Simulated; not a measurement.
# Ga2Se4Cd, a composed functional: a self-consistent calculation at fixed positions

Program: an electronic-structure code (development build), plane waves with its own PAW datasets. The cell is strained, with displaced atoms. It was generated, and needn't be a real material.

## Input

Lengths are in Å, energies in eV and positions fractional. Keys for the starting density, mixing and convergence are left out.

```yaml
crystal:
  lattice:
    - [-0.009271, 5.26733, -0.056847]
    - [5.288172, -0.009271, 0.030011]
    - [2.61042, 2.684018, -5.161489]
  atoms:
    - { symbol: Ga, position: [0.756665, 0.259124, 0.502138] }
    - { symbol: Se, position: [0.400859, 0.445975, 0.68828] }
    - { symbol: Se, position: [0.558737, 0.12913, 0.239673] }
    - { symbol: Se, position: [0.889384, 0.856169, 0.692593] }
    - { symbol: Se, position: [0.113061, 0.672047, 0.288806] }
    - { symbol: Ga, position: [0.479637, 0.494859, 0.969477] }
    - { symbol: Cd, position: [0.993887, 0.022155, 0.030656] }
kpoints:
  mp_grid: { grid: [2, 2, 2], shift: [0, 0, 0] }
magnetization:
  spin_polarized: false
scf:
  occupations: { method: fermi_dirac }
hamiltonian:
  pseudopotentials: { kind: paw }
  xc: { preset: r2scan0, exx: 0.266 }
basis:
  ecutwfc: 500
```

## Result

The hybrid ran on the mesh above. Its free energy and density were then corrected to a 4×4×4 mesh, by adding the change that an r2SCAN run showed between the two meshes.

- Free energy: -37757.2550 eV per cell, -5393.8936 eV per atom (its zero depends on the PAW datasets)
- Valence electrons: 110
- k-points at the start of the run: 8
- Spin: not polarised

Electrons near each atom are the smooth valence density's integral over a sphere (radii in Å: Ga 1.40, Se 1.40, Cd 1.40). The spheres may overlap, only waves up to 11 Å⁻¹ are summed, and the values aren't ionic charges.

| Atom | Electrons |
|---|---|
| Ga 1 | 12.38 |
| Se 2 | 15.52 |
| Se 3 | 15.42 |
| Se 4 | 15.24 |
| Se 5 | 15.38 |
| Ga 6 | 12.67 |
| Cd 7 | 19.21 |

Long-wave Fourier components of the smooth valence density, as its integral over the cell times exp(-iG·r), in electrons:

| h k l | d, Å | Re | Im |
|---|---|---|---|
| 0 0 1 | 5.147 | 4.07 | -2.49 |
| 1 0 1 | 4.730 | -1.73 | -12.2 |
| 0 1 0 | 4.725 | 3.60 | -5.23 |
| 0 1 1 | 4.682 | 5.95 | -9.57 |
| 1 0 0 | 4.648 | 3.32 | 6.94 |
| 1 -1 0 | 3.738 | 16.2 | -5.35 |
| 1 1 1 | 3.725 | 12.7 | -1.87 |
| 1 -1 1 | 3.058 | 16.2 | 42.8 |
| 1 1 2 | 3.028 | 36.4 | -39.7 |
| 1 1 0 | 3.007 | 35.6 | 40.0 |
| 1 -1 -1 | 2.992 | 33.9 | -35.0 |
| 1 0 2 | 2.904 | 12.0 | 7.36 |
| 0 1 -1 | 2.893 | 11.0 | 12.1 |
| 0 1 2 | 2.864 | -0.44 | -23.8 |

This state isn't known to be the ground state.
